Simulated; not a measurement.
# CaAl4, a composed functional: a self-consistent calculation at fixed positions

Program: an electronic-structure code (development build), plane waves with its own PAW datasets. The cell is a crystal's, with a point defect. It was generated, and needn't be a real material.

## Input

Lengths are in Å, energies in eV and positions fractional. Keys for the starting density, mixing and convergence are left out.

```yaml
crystal:
  lattice:
    - [-0.070642, 4.031436, 4.059428]
    - [4.007546, -0.091489, 4.080275]
    - [3.934951, 3.979688, -0.018894]
  atoms:
    - { symbol: Ca, position: [0.884053, 0.866242, 0.881636] }
    - { symbol: Al, position: [0.493231, 0.495916, 0.502474] }
    - { symbol: Al, position: [0.004, 0.49004, 0.508323] }
    - { symbol: Al, position: [0.48981, 0.489729, 0.00978] }
    - { symbol: Al, position: [0.493306, 0.016258, 0.51994] }
kpoints:
  mp_grid: { grid: [4, 4, 4], shift: [0.0, 0.0, 0.0] }
magnetization:
  spin_polarized: false
scf:
  occupations: { method: tetrahedron }
  lower_state_search: "off"
hamiltonian:
  pseudopotentials: { kind: paw }
  xc: { exchange: b88, correlation: pbe }
basis:
  ecutwfc: 420
```

## Result

- Free energy: -3981.0449 eV per cell, -796.2090 eV per atom (its zero depends on the PAW datasets)
- Valence electrons: 22
- k-points at the start of the run: 36
- Spin: not polarised

Electrons near each atom are the smooth valence density's integral over a sphere (radii in Å: Ca 1.40, Al 1.40). The spheres may overlap, only waves up to 11 Å⁻¹ are summed, and the values aren't ionic charges.

| Atom | Electrons |
|---|---|
| Ca 1 | 8.41 |
| Al 2 | 1.95 |
| Al 3 | 1.93 |
| Al 4 | 1.93 |
| Al 5 | 1.92 |

Long-wave Fourier components of the smooth valence density, as the integral over the cell of the density times exp(-iG·r), in electrons:

| h k l | d, Å | Re | Im |
|---|---|---|---|
| 0 1 0 | 4.742 | 1.89 | 5.16 |
| 1 0 0 | 4.710 | 2.51 | 4.67 |
| 0 0 1 | 4.629 | 2.44 | 5.21 |
| 1 1 1 | 4.601 | -2.04 | 5.14 |
| 1 1 0 | 4.079 | 0.00 | 7.17 |
| 1 0 1 | 4.049 | 0.68 | 6.82 |
| 0 1 1 | 4.005 | -0.07 | 7.11 |
| 1 -1 0 | 2.899 | 5.44 | -0.63 |
| 0 1 -1 | 2.888 | 5.44 | 0.56 |
| 2 1 1 | 2.860 | -5.37 | 0.57 |
| 1 2 1 | 2.858 | -5.46 | -0.21 |
| 1 0 -1 | 2.857 | 5.43 | -0.03 |
| 1 1 2 | 2.798 | -5.31 | 0.62 |
| 1 -1 1 | 2.472 | 3.93 | 2.72 |

This state isn't known to be the ground state.
